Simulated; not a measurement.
# TmY3In2, PBE: a self-consistent calculation at fixed positions

Program: an electronic-structure code (development build), plane waves with its own PAW datasets. The cell is a crystal's, with a point defect. It was generated, and needn't be a real material.

## Input

Lengths are in Å, energies in eV and positions fractional. Keys for the starting density, mixing and convergence are left out.

```yaml
crystal:
  lattice:
    - [5.133024, -0.18077, -8.5e-05]
    - [-2.723063, 4.73554, 0.139266]
    - [-0.000108, 0.203271, 6.608843]
  atoms:
    - { symbol: Tm, position: [0.346954, 0.652527, 0.75558], spin: 2.0 }
    - { symbol: "Y", position: [0.646772, 0.326455, 0.218989] }
    - { symbol: In, position: [0.255258, 0.642118, 0.216172] }
    - { symbol: In, position: [0.714585, 0.363693, 0.731673] }
    - { symbol: "Y", position: [0.006266, 0.963541, 0.004665] }
    - { symbol: "Y", position: [0.01033, 0.987385, 0.507954] }
kpoints:
  mp_grid: { grid: [4, 4, 3], shift: [0.0, 0.0, 0.5] }
magnetization:
  spin_polarized: true
scf:
  occupations: { method: methfessel_paxton, width: 0.1299 }
hamiltonian:
  pseudopotentials: { kind: paw }
  xc: pbe
basis:
  ecutwfc: 420
```

## Result

- Free energy: -35654.0185 eV per cell, -5942.3364 eV per atom (its zero depends on the PAW datasets)
- Energy extrapolated to zero smearing: -35654.0196 eV per cell
- Valence electrons: 82
- k-points at the start of the run: 26
- Spin: collinear
- Total spin moment of the cell: about 1.2 μB

Electrons near each atom are the smooth valence density's integral over a sphere (radii in Å: Tm 1.40, Y 1.40, In 1.40). The spheres may overlap, only waves up to 11 Å⁻¹ are summed, and the values aren't ionic charges. The spin moments are the program's own, from other spheres that don't overlap.

| Atom | Electrons | Spin moment, μB |
|---|---|---|
| Tm 1 | 20.95 | 1.32 |
| Y 2 | 9.01 | -0.01 |
| In 3 | 11.72 | 0.00 |
| In 4 | 11.65 | 0.00 |
| Y 5 | 8.96 | -0.02 |
| Y 6 | 8.88 | -0.02 |

Long-wave Fourier components of the smooth valence density, as its integral over the cell times exp(-iG·r), in electrons:

| h k l | d, Å | Re | Im |
|---|---|---|---|
| 0 0 1 | 6.600 | 3.64 | 12.2 |
| 0 1 0 | 4.630 | -12.4 | 11.4 |
| 1 -1 0 | 4.620 | -8.51 | 6.24 |
| 1 0 0 | 4.358 | -2.88 | -10.5 |
| 0 1 1 | 3.904 | -8.13 | -4.72 |
| 1 -1 -1 | 3.835 | 7.67 | 2.44 |
| 1 -1 1 | 3.737 | -11.1 | -1.04 |
| 1 0 1 | 3.690 | 1.08 | -9.96 |
| 0 1 -1 | 3.687 | 4.81 | 9.93 |
| 1 0 -1 | 3.586 | -2.89 | 5.44 |
| 0 0 2 | 3.300 | -26.0 | -7.19 |
| 0 1 2 | 2.768 | 27.0 | -4.36 |
| 1 -2 0 | 2.728 | 41.3 | -5.13 |
| 1 -1 -2 | 2.721 | 26.7 | -13.4 |

This state isn't known to be the ground state. An open f shell has many self-consistent states, and a run often ends in a higher one.
